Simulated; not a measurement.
# Rb4F4, r2SCAN: a self-consistent calculation at fixed positions

Program: an electronic-structure code (development build), plane waves with its own PAW datasets. The cell is a slab in vacuum. It was generated, and needn't be a real material.

## Input

Lengths are in Å, energies in eV and positions fractional. Keys for the starting density, mixing and convergence are left out.

```yaml
crystal:
  lattice:
    - [4.075408, 0.0, 0.0]
    - [1.886869, 3.317274, 0.0]
    - [0.0, 0.0, 28.33506385]
  atoms:
    - { symbol: Rb, position: [0.096478, 0.035194, 0.29998168] }
    - { symbol: Rb, position: [0.365162, 0.456058, 0.40839627] }
    - { symbol: Rb, position: [0.654908, 0.747399, 0.53080152] }
    - { symbol: Rb, position: [0.080302, 0.985908, 0.64637334] }
    - { symbol: F, position: [0.666572, 0.739506, 0.37188512] }
    - { symbol: F, position: [0.013961, 0.107664, 0.47693491] }
    - { symbol: F, position: [0.367816, 0.293407, 0.59071392] }
    - { symbol: F, position: [0.545188, 0.790007, 0.70001832] }
kpoints:
  mp_grid: { grid: [5, 5, 1], shift: [0.0, 0.5, 0.0] }
magnetization:
  spin_polarized: false
scf:
  occupations: { method: fermi_dirac }
  lower_state_search: "off"
hamiltonian:
  pseudopotentials: { kind: paw }
  xc: r2scan
efield:
  axis: 3
  dipole_correction: true
basis:
  ecutwfc: 500
```

## Result

- Free energy: -16356.9860 eV per cell, -2044.6232 eV per atom (its zero depends on the PAW datasets)
- Energy extrapolated to zero smearing: -16356.9016 eV per cell
- Valence electrons: 64
- k-points at the start of the run: 13
- Spin: not polarised

Electrons near each atom are the smooth valence density's integral over a sphere (radii in Å: Rb 1.40, F 0.96). The spheres may overlap, only waves up to 11 Å⁻¹ are summed, and the values aren't ionic charges.

| Atom | Electrons |
|---|---|
| Rb 1 | 7.45 |
| Rb 2 | 7.57 |
| Rb 3 | 7.51 |
| Rb 4 | 7.54 |
| F 5 | 6.74 |
| F 6 | 6.70 |
| F 7 | 6.71 |
| F 8 | 6.56 |

Long-wave Fourier components of the smooth valence density, as its integral over the cell times exp(-iG·r), in electrons:

| h k l | d, Å | Re | Im |
|---|---|---|---|
| 0 0 1 | 28.335 | -44.1 | -0.05 |
| 0 0 2 | 14.168 | 6.01 | -0.12 |
| 0 0 3 | 9.445 | 13.8 | -0.62 |
| 0 0 4 | 7.084 | -7.22 | 1.64 |
| 0 0 5 | 5.667 | -4.18 | -0.28 |
| 0 0 6 | 4.723 | 3.61 | -3.26 |
| 0 0 7 | 4.048 | 2.04 | 4.79 |
| 1 0 0 | 3.542 | -4.43 | -2.97 |
| 0 0 8 | 3.542 | 0.72 | -1.43 |
| 1 0 1 | 3.515 | 3.84 | -3.85 |
| 1 0 -1 | 3.515 | 2.01 | 6.97 |
| 1 0 2 | 3.437 | -3.30 | 3.20 |
| 1 0 -2 | 3.437 | 4.32 | -0.76 |
| 1 1 0 | 3.402 | -0.97 | -11.3 |

This state isn't known to be the ground state.
